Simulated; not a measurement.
# Ca4I2P2, PBEsol: a self-consistent calculation at fixed positions

Program: an electronic-structure code (development build), plane waves with its own PAW datasets. The cell is strained, with displaced atoms. It was generated, and needn't be a real material. It carries a charge of +2 e.

## Input

Lengths are in Å, energies in eV and positions fractional. Keys for the starting density, mixing and convergence are left out.

```yaml
crystal:
  lattice:
    - [6.300343, 3.768827, 0.018713]
    - [-2.039015, 3.662999, -0.007289]
    - [-2.047253, 1.201799, 7.594926]
  atoms:
    - { symbol: Ca, position: [0.122384, 0.671855, 0.701097] }
    - { symbol: Ca, position: [0.605517, 0.174962, 0.664081] }
    - { symbol: Ca, position: [0.418692, 0.835039, 0.31307] }
    - { symbol: Ca, position: [0.893983, 0.358487, 0.307398] }
    - { symbol: I, position: [0.992953, 0.963936, 0.007826] }
    - { symbol: I, position: [0.488174, 0.505819, 0.000951] }
    - { symbol: P, position: [0.259759, 0.203897, 0.51027] }
    - { symbol: P, position: [0.748006, 0.813102, 0.508036] }
kpoints:
  mp_grid: { grid: [3, 5, 3], shift: [0.5, 0.5, 0.5] }
magnetization:
  spin_polarized: false
scf:
  occupations: { method: fermi_dirac }
  lower_state_search: "off"
hamiltonian:
  pseudopotentials: { kind: paw }
  xc: pbesol
total_charge: 2
basis:
  ecutwfc: 420
```

## Result

- Free energy: -23542.2149 eV per cell, -2942.7769 eV per atom (its zero depends on the PAW datasets)
- Energy extrapolated to zero smearing: -23542.0407 eV per cell
- Valence electrons: 82
- k-points at the start of the run: 23
- Spin: not polarised

Electrons near each atom are the smooth valence density's integral over a sphere (radii in Å: Ca 1.40, I 1.40, P 1.39). The spheres may overlap, only waves up to 11 Å⁻¹ are summed, and the values aren't ionic charges.

| Atom | Electrons |
|---|---|
| Ca 1 | 8.36 |
| Ca 2 | 8.50 |
| Ca 3 | 8.39 |
| Ca 4 | 8.34 |
| I 5 | 15.00 |
| I 6 | 15.01 |
| P 7 | 4.32 |
| P 8 | 4.40 |

Long-wave Fourier components of the smooth valence density, as the integral over the cell of the density times exp(-iG·r), in electrons:

| h k l | d, Å | Re | Im |
|---|---|---|---|
| 0 0 1 | 7.602 | 8.64 | -0.76 |
| 1 0 0 | 7.250 | -1.67 | -0.01 |
| 1 0 -1 | 5.704 | 0.14 | -1.55 |
| 1 0 1 | 4.885 | 4.22 | -1.51 |
| 0 1 0 | 4.043 | 0.83 | 3.69 |
| 0 1 1 | 4.036 | -2.71 | 4.29 |
| 0 0 2 | 3.801 | 11.6 | -2.57 |
| 1 1 0 | 3.642 | 20.8 | 3.63 |
| 2 0 0 | 3.625 | 24.7 | 2.07 |
| 1 0 -2 | 3.602 | -1.96 | 0.54 |
| 1 -1 -1 | 3.544 | 18.9 | -0.54 |
| 1 1 1 | 3.509 | 3.39 | 4.80 |
| 2 0 -1 | 3.487 | 2.88 | 7.12 |
| 1 -1 0 | 3.430 | 3.68 | -0.70 |

This state isn't known to be the ground state.
